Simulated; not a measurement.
# Pd2Si2Th, r2SCAN: a self-consistent calculation at fixed positions

Program: an electronic-structure code (development build), plane waves with its own PAW datasets. The cell matches entry 1539346 of the Crystallography Open Database, at 1.007 times its volume per atom.

## Input

Lengths are in Å, energies in eV and positions fractional. Keys for the starting density, mixing and convergence are left out.

```yaml
crystal:
  lattice:
    - [0.0, 4.196682, 0.0]
    - [4.196682, 0.0, 0.0]
    - [2.098341, 2.098341, -4.971469]
  atoms:
    - { symbol: Pd, position: [0.75, 0.25, 0.5] }
    - { symbol: Pd, position: [0.25, 0.75, 0.5] }
    - { symbol: Si, position: [0.375, 0.375, 0.25] }
    - { symbol: Si, position: [0.625, 0.625, 0.75] }
    - { symbol: Th, position: [0.0, 0.0, 0.0] }
kpoints:
  mp_grid: { grid: [5, 5, 4], shift: [0.5, 0.5, 0.5] }
magnetization:
  spin_polarized: false
scf:
  occupations: { method: fermi_dirac }
  lower_state_search: "off"
hamiltonian:
  pseudopotentials: { kind: paw }
  xc: r2scan
basis:
  ecutwfc: 500
```

## Result

- Free energy: -28498.9600 eV per cell, -5699.7920 eV per atom (its zero depends on the PAW datasets)
- Energy extrapolated to zero smearing: -28498.9292 eV per cell
- Valence electrons: 56
- k-points at the start of the run: 30
- Spin: not polarised

Electrons near each atom are the smooth valence density's integral over a sphere (radii in Å: Pd 1.40, Si 1.40, Th 1.40). The spheres may overlap, only waves up to 11 Å⁻¹ are summed, and the values aren't ionic charges.

| Atom | Electrons |
|---|---|
| Pd 1 | 17.67 |
| Pd 2 | 17.67 |
| Si 3 | 3.73 |
| Si 4 | 3.73 |
| Th 5 | 8.47 |

Long-wave Fourier components of the smooth valence density, as its integral over the cell times exp(-iG·r), in electrons:

| h k l | d, Å | Re | Im |
|---|---|---|---|
| 0 0 1 | 4.971 | -22.8 | 0.00 |
| 0 1 0 | 3.866 | 3.09 | 0.00 |
| 0 1 1 | 3.866 | 3.09 | 0.00 |
| 1 0 0 | 3.866 | 3.09 | 0.00 |
| 1 0 1 | 3.866 | 3.09 | 0.00 |
| 1 1 1 | 2.967 | -17.5 | 0.00 |
| 1 -1 0 | 2.967 | -17.5 | 0.00 |
| 0 1 2 | 2.601 | 3.55 | 0.00 |
| 0 1 -1 | 2.601 | 3.54 | 0.00 |
| 1 0 2 | 2.601 | 3.55 | 0.00 |
| 1 0 -1 | 2.601 | 3.54 | 0.00 |
| 1 1 0 | 2.548 | 22.6 | 0.00 |
| 1 1 2 | 2.548 | 22.6 | 0.00 |
| 1 -1 1 | 2.548 | 22.6 | 0.00 |

This state isn't known to be the ground state.
